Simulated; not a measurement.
# Sr4Li4Sb4, revPBE: a self-consistent calculation at fixed positions

Program: an electronic-structure code (development build), plane waves with its own PAW datasets. The cell is a crystal's, with a point defect. It was generated, and needn't be a real material.

## Input

Lengths are in Å, energies in eV and positions fractional. Keys for the starting density, mixing and convergence are left out.

```yaml
crystal:
  lattice:
    - [8.076556, 0.146396, 0.019744]
    - [0.087658, 4.962862, -0.014523]
    - [0.020753, -0.025495, 8.769184]
  atoms:
    - { symbol: Sr, position: [0.015596, 0.202027, 0.27224] }
    - { symbol: Sr, position: [0.463078, 0.805013, 0.789586] }
    - { symbol: Sr, position: [0.540193, 0.24127, 0.242886] }
    - { symbol: Li, position: [0.979234, 0.753174, 0.713982] }
    - { symbol: Sr, position: [0.351839, 0.75099, 0.375535] }
    - { symbol: Li, position: [0.172153, 0.284138, 0.940077] }
    - { symbol: Li, position: [0.869381, 0.745334, 0.055464] }
    - { symbol: Li, position: [0.619345, 0.248424, 0.588715] }
    - { symbol: Sb, position: [0.294937, 0.185021, 0.575943] }
    - { symbol: Sb, position: [0.162113, 0.772386, 0.108929] }
    - { symbol: Sb, position: [0.789575, 0.246965, 0.9294] }
    - { symbol: Sb, position: [0.696484, 0.709361, 0.384028] }
kpoints:
  mp_grid: { grid: [3, 4, 2], shift: [0.0, 0.5, 0.5] }
magnetization:
  spin_polarized: false
scf:
  occupations: { method: fermi_dirac }
  lower_state_search: "off"
hamiltonian:
  pseudopotentials: { kind: paw }
  xc: revpbe
basis:
  ecutwfc: 420
```

## Result

- Free energy: -40984.9906 eV per cell, -3415.4159 eV per atom (its zero depends on the PAW datasets)
- Energy extrapolated to zero smearing: -40984.9883 eV per cell
- Valence electrons: 112
- k-points at the start of the run: 12
- Spin: not polarised

Electrons near each atom are the smooth valence density's integral over a sphere (radii in Å: Sr 1.40, Li 1.40, Sb 1.40). The spheres may overlap, only waves up to 11 Å⁻¹ are summed, and the values aren't ionic charges.

| Atom | Electrons |
|---|---|
| Sr 1 | 8.11 |
| Sr 2 | 8.01 |
| Sr 3 | 8.14 |
| Li 4 | 2.23 |
| Sr 5 | 8.39 |
| Li 6 | 2.51 |
| Li 7 | 2.86 |
| Li 8 | 2.62 |
| Sb 9 | 13.31 |
| Sb 10 | 13.39 |
| Sb 11 | 13.11 |
| Sb 12 | 13.30 |

Long-wave Fourier components of the smooth valence density, as the integral over the cell of the density times exp(-iG·r), in electrons:

| h k l | d, Å | Re | Im |
|---|---|---|---|
| 0 0 1 | 8.769 | -2.12 | -16.9 |
| 1 0 0 | 8.073 | -7.36 | -4.37 |
| 1 0 1 | 5.954 | 18.6 | 2.54 |
| 1 0 -1 | 5.925 | 18.3 | 11.8 |
| 0 1 0 | 4.960 | 8.15 | 0.47 |
| 0 0 2 | 4.385 | 1.51 | 7.74 |
| 0 1 -1 | 4.329 | -12.0 | -4.38 |
| 0 1 1 | 4.306 | 10.5 | 1.33 |
| 1 1 0 | 4.295 | 5.34 | -11.6 |
| 1 -1 0 | 4.160 | -5.60 | -5.48 |
| 2 0 0 | 4.036 | -16.7 | -2.33 |
| 1 1 -1 | 3.861 | 23.7 | 14.9 |
| 1 0 2 | 3.861 | -21.3 | -8.14 |
| 1 1 1 | 3.854 | 26.6 | 1.31 |

This state isn't known to be the ground state.
